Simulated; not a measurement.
# HgN3O6Rb, a composed functional: a self-consistent calculation at fixed positions

Program: an electronic-structure code (development build), plane waves with its own PAW datasets. The cell is a known structure type with other elements put in, at an estimated volume. It was generated, and needn't be a real material.

## Input

Lengths are in Å, energies in eV and positions fractional. Keys for the starting density, mixing and convergence are left out.

```yaml
crystal:
  lattice:
    - [3.845806, 2.220375, 3.103766]
    - [-3.845806, 2.220375, 3.103766]
    - [0.0, -4.440759, 3.103766]
  atoms:
    - { symbol: Hg, position: [0.0123, 0.0122, 0.0123] }
    - { symbol: "N", position: [0.0294, 0.0757, 0.4633] }
    - { symbol: "N", position: [0.4633, 0.0294, 0.0757] }
    - { symbol: "N", position: [0.0757, 0.4633, 0.0294] }
    - { symbol: O, position: [0.8367, 0.0636, 0.5892] }
    - { symbol: O, position: [0.5892, 0.8367, 0.0636] }
    - { symbol: O, position: [0.0636, 0.5892, 0.8367] }
    - { symbol: O, position: [0.2325, 0.0682, 0.577] }
    - { symbol: O, position: [0.577, 0.2325, 0.0682] }
    - { symbol: O, position: [0.0682, 0.577, 0.2325] }
    - { symbol: Rb, position: [0.5476, 0.5475, 0.5476] }
kpoints:
  mp_grid: { grid: [4, 4, 4], shift: [0.0, 0.0, 0.0] }
magnetization:
  spin_polarized: false
scf:
  occupations: { method: tetrahedron }
  lower_state_search: "off"
hamiltonian:
  pseudopotentials: { kind: paw }
  xc: { exchange: { b88: 0.19, rpbe: 0.81 }, correlation: pbe }
basis:
  ecutwfc: 420
```

## Result

- Free energy: -21670.1858 eV per cell, -1970.0169 eV per atom (its zero depends on the PAW datasets)
- Valence electrons: 80
- k-points at the start of the run: 36
- Spin: not polarised

Electrons near each atom are the smooth valence density's integral over a sphere (radii in Å: Hg 1.40, N 1.02, O 0.95, Rb 1.40). The spheres may overlap, only waves up to 11 Å⁻¹ are summed, and the values aren't ionic charges.

| Atom | Electrons |
|---|---|
| Hg 1 | 18.43 |
| N 2 | 5.99 |
| N 3 | 5.99 |
| N 4 | 5.99 |
| O 5 | 5.95 |
| O 6 | 5.95 |
| O 7 | 5.95 |
| O 8 | 5.93 |
| O 9 | 5.93 |
| O 10 | 5.93 |
| Rb 11 | 7.45 |

Long-wave Fourier components of the smooth valence density, as the integral over the cell of the density times exp(-iG·r), in electrons:

| h k l | d, Å | Re | Im |
|---|---|---|---|
| 0 0 1 | 5.418 | 18.3 | -2.81 |
| 1 0 0 | 5.418 | 18.3 | -2.81 |
| 0 1 0 | 5.418 | 18.3 | -2.80 |
| 1 0 -1 | 3.846 | 8.35 | -2.39 |
| 0 1 -1 | 3.846 | 8.35 | 2.41 |
| 1 -1 0 | 3.846 | 8.35 | 2.38 |
| 1 0 1 | 3.816 | 8.65 | 1.62 |
| 0 1 1 | 3.816 | 8.65 | 1.63 |
| 1 1 0 | 3.816 | 8.65 | 1.63 |
| 1 -1 1 | 3.136 | -6.60 | 4.35 |
| 1 -1 -1 | 3.136 | -6.60 | -4.36 |
| 1 1 -1 | 3.136 | -6.60 | 4.36 |
| 1 1 1 | 3.104 | -2.57 | 12.5 |
| 0 0 2 | 2.709 | 24.7 | -16.1 |

This state isn't known to be the ground state.
